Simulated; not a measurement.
# Ni2Ag4O4, r2SCAN +U: a self-consistent calculation at fixed positions

Program: an electronic-structure code (development build), plane waves with its own PAW datasets. The cell matches entry 1509683 of the Crystallography Open Database, at 1.047 times its volume per atom.

## Input

Lengths are in Å, energies in eV and positions fractional. Keys for the starting density, mixing and convergence are left out.

```yaml
crystal:
  lattice:
    - [2.96467029, 1.71165457, 16.26964505]
    - [-1.48233515, 0.85582729, 8.13482252]
    - [0.0, -1.71165457, 8.13482252]
  atoms:
    - { symbol: Ni, position: [0.0, 0.0, 0.0], spin: 2.0 }
    - { symbol: Ni, position: [0.5, 0.0, 0.0], spin: -2.0 }
    - { symbol: Ag, position: [0.106975, 0.21395, 0.21395] }
    - { symbol: Ag, position: [0.606975, 0.21395, 0.21395] }
    - { symbol: Ag, position: [0.393025, 0.78605, 0.78605] }
    - { symbol: Ag, position: [0.893025, 0.78605, 0.78605] }
    - { symbol: O, position: [0.187945, 0.37589, 0.37589] }
    - { symbol: O, position: [0.687945, 0.37589, 0.37589] }
    - { symbol: O, position: [0.312055, 0.62411, 0.62411] }
    - { symbol: O, position: [0.812055, 0.62411, 0.62411] }
kpoints:
  mp_grid: { grid: [4, 7, 7], shift: [0.5, 0.0, 0.0] }
magnetization:
  spin_polarized: true
scf:
  occupations: { method: cold, width: 0.0126 }
hamiltonian:
  pseudopotentials: { kind: paw }
  xc: r2scan
  hubbard:
    projectors: all-electron-ortho-atomic
    sites:
      - { species: Ni, l: d, u_eff: 2.96 }
      - { species: O, l: p, u_eff: 6.88 }
basis:
  ecutwfc: 500
```

## Result

- Free energy: -44364.8792 eV per cell, -4436.4879 eV per atom (its zero depends on the PAW datasets)
- Energy extrapolated to zero smearing: -44364.8791 eV per cell
- Valence electrons: 136
- k-points at the start of the run: 98 (the crystal's symmetry wasn't imposed)
- Spin: collinear
- Total spin moment of the cell: about 1.8 μB

Electrons near each atom are the smooth valence density's integral over a sphere (radii in Å: Ni 1.38, Ag 1.40, O 0.95). The spheres may overlap, only waves up to 11 Å⁻¹ are summed, and the values aren't ionic charges. The spin moments are the program's own, from other spheres that don't overlap.

| Atom | Electrons | Spin moment, μB |
|---|---|---|
| Ni 1 | 17.97 | 1.80 |
| Ni 2 | 17.90 | -1.60 |
| Ag 3 | 17.97 | 0.02 |
| Ag 4 | 17.98 | 0.01 |
| Ag 5 | 17.98 | 0.01 |
| Ag 6 | 17.97 | 0.02 |
| O 7 | 5.61 | 0.70 |
| O 8 | 5.79 | 0.04 |
| O 9 | 5.79 | 0.04 |
| O 10 | 5.61 | 0.70 |

Long-wave Fourier components of the smooth valence density, as its integral over the cell times exp(-iG·r), in electrons:

| h k l | d, Å | Re | Im |
|---|---|---|---|
| 2 1 1 | 8.135 | 5.60 | 0.00 |
| 1 0 0 | 5.107 | -0.12 | 0.00 |
| 1 1 1 | 4.545 | -0.31 | 0.00 |
| 3 1 1 | 4.135 | 0.16 | 0.00 |
| 4 2 2 | 4.067 | 17.1 | 0.00 |
| 3 2 2 | 3.357 | -0.24 | 0.00 |
| 5 2 2 | 3.031 | 0.47 | 0.00 |
| 1 1 0 | 2.917 | 0.42 | 0.00 |
| 1 0 1 | 2.917 | 0.42 | 0.00 |
| 6 3 3 | 2.712 | 54.4 | 0.00 |
| 3 2 1 | 2.601 | 0.11 | 0.00 |
| 3 1 2 | 2.601 | 0.11 | 0.00 |
| 0 0 1 | 2.553 | 23.4 | 0.00 |
| 0 1 0 | 2.553 | 23.4 | 0.00 |

This state isn't known to be the ground state.
